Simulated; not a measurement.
# H4Hf2, HSE06: a self-consistent calculation at fixed positions

Program: an electronic-structure code (development build), plane waves with its own PAW datasets. The cell is strained, with displaced atoms. It was generated, and needn't be a real material.

## Input

Lengths are in Å, energies in eV and positions fractional. Keys for the starting density, mixing and convergence are left out.

```yaml
crystal:
  lattice:
    - [-0.001162, 3.542829, 4.438036]
    - [1.770862, -1.771495, 2.218618]
    - [1.771643, 1.771304, -2.219393]
  atoms:
    - { symbol: H, position: [0.380671, 0.84602, 0.099315] }
    - { symbol: H, position: [0.879949, 0.371206, 0.641729] }
    - { symbol: H, position: [0.134516, 0.66924, 0.392971] }
    - { symbol: H, position: [0.618908, 0.107822, 0.835236] }
    - { symbol: Hf, position: [0.017416, 0.005968, 0.027954] }
    - { symbol: Hf, position: [0.49869, 0.498943, 0.483224] }
kpoints:
  mp_grid: { grid: [2, 4, 4], shift: [0, 0, 0] }
magnetization:
  spin_polarized: false
scf:
  occupations: { method: fermi_dirac }
hamiltonian:
  pseudopotentials: { kind: paw }
  xc: hse06
basis:
  ecutwfc: 420
```

## Result

The hybrid ran on the mesh above. Its free energy and density were then corrected to a 3×6×6 mesh, by adding the change that a PBE run showed between the two meshes.

- Free energy: -31509.6762 eV per cell, -5251.6127 eV per atom (its zero depends on the PAW datasets)
- Valence electrons: 56
- k-points at the start of the run: 20
- Spin: not polarised

Electrons near each atom are the smooth valence density's integral over a sphere (radii in Å: H 0.66, Hf 1.40). The spheres may overlap, only waves up to 11 Å⁻¹ are summed, and the values aren't ionic charges.

| Atom | Electrons |
|---|---|
| H 1 | 0.74 |
| H 2 | 0.71 |
| H 3 | 0.74 |
| H 4 | 0.71 |
| Hf 5 | 23.99 |
| Hf 6 | 24.01 |

Long-wave Fourier components of the smooth valence density, as its integral over the cell times exp(-iG·r), in electrons:

| h k l | d, Å | Re | Im |
|---|---|---|---|
| 1 0 0 | 5.538 | -0.20 | -2.73 |
| 0 0 1 | 2.984 | -0.24 | -4.55 |
| 0 1 0 | 2.984 | 0.11 | -0.51 |
| 1 0 -1 | 2.769 | 32.6 | -0.49 |
| 2 0 0 | 2.769 | 32.4 | -3.29 |
| 0 1 -1 | 2.769 | 32.1 | 0.66 |
| 1 1 0 | 2.768 | 32.7 | -2.20 |
| 1 1 -1 | 2.730 | -0.04 | 1.95 |
| 1 -1 0 | 2.505 | 28.0 | -0.99 |
| 1 0 1 | 2.505 | 27.4 | -2.63 |
| 1 -1 1 | 2.282 | -0.37 | -4.96 |
| 2 1 -1 | 2.219 | 25.0 | -2.04 |
| 2 0 -1 | 2.163 | 0.08 | 0.72 |
| 2 1 0 | 2.162 | -0.28 | -3.96 |

This state isn't known to be the ground state.
